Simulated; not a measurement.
# BBr3, PBE: a self-consistent calculation at fixed positions

Program: an electronic-structure code (development build), plane waves with its own PAW datasets. The system is an isolated atom, molecule or cluster in a periodic box.

## Input

Lengths are in Å, energies in eV and positions fractional. Keys for the starting density, mixing and convergence are left out.

```yaml
crystal:
  lattice:
    - [12.196109, 0.0, 0.0]
    - [0.0, 9.966835, 0.0]
    - [0.0, 0.0, 12.126117]
  atoms:
    - { symbol: B, position: [0.481198062, 0.492870835, 0.521164031] }
    - { symbol: Br, position: [0.361749701, 0.47321797, 0.636162273] }
    - { symbol: Br, position: [0.638250299, 0.44266196, 0.564043452] }
    - { symbol: Br, position: [0.446251261, 0.55733804, 0.363837727] }
kpoints:
  mp_grid: { grid: [1, 1, 1], shift: [0.0, 0.0, 0.0] }
magnetization:
  spin_polarized: false
scf:
  occupations: { method: fixed }
  lower_state_search: "off"
hamiltonian:
  pseudopotentials: { kind: paw }
  xc: pbe
basis:
  ecutwfc: 420
```

## Result

- Free energy: -8507.0001 eV per cell, -2126.7500 eV per atom (its zero depends on the PAW datasets)
- Valence electrons: 24
- k-points at the start of the run: 1
- Spin: not polarised

Electrons near each atom are the smooth valence density's integral over a sphere (radii in Å: B 1.15, Br 1.40). The spheres may overlap, only waves up to 11 Å⁻¹ are summed, and the values aren't ionic charges.

| Atom | Electrons |
|---|---|
| B 1 | 2.59 |
| Br 2 | 6.07 |
| Br 3 | 6.06 |
| Br 4 | 6.05 |

Long-wave Fourier components of the smooth valence density, as its integral over the cell times exp(-iG·r), in electrons:

| h k l | d, Å | Re | Im |
|---|---|---|---|
| 1 0 0 | 12.196 | -17.6 | -2.50 |
| 0 0 1 | 12.126 | -17.6 | 2.94 |
| 0 1 0 | 9.967 | -21.1 | -1.20 |
| 1 0 1 | 8.599 | 13.1 | -0.12 |
| 1 0 -1 | 8.599 | 12.6 | 0.99 |
| 1 1 0 | 7.718 | 17.0 | 2.57 |
| 1 -1 0 | 7.718 | 13.9 | 2.23 |
| 0 1 1 | 7.700 | 18.7 | -1.45 |
| 0 1 -1 | 7.700 | 12.2 | 4.09 |
| 1 1 1 | 6.511 | -15.5 | -0.81 |
| 1 1 -1 | 6.511 | -9.88 | -1.18 |
| 1 -1 1 | 6.511 | -7.83 | 1.01 |
| 1 -1 -1 | 6.511 | -12.0 | -1.15 |
| 2 0 0 | 6.098 | 4.77 | 3.96 |

This state isn't known to be the ground state.
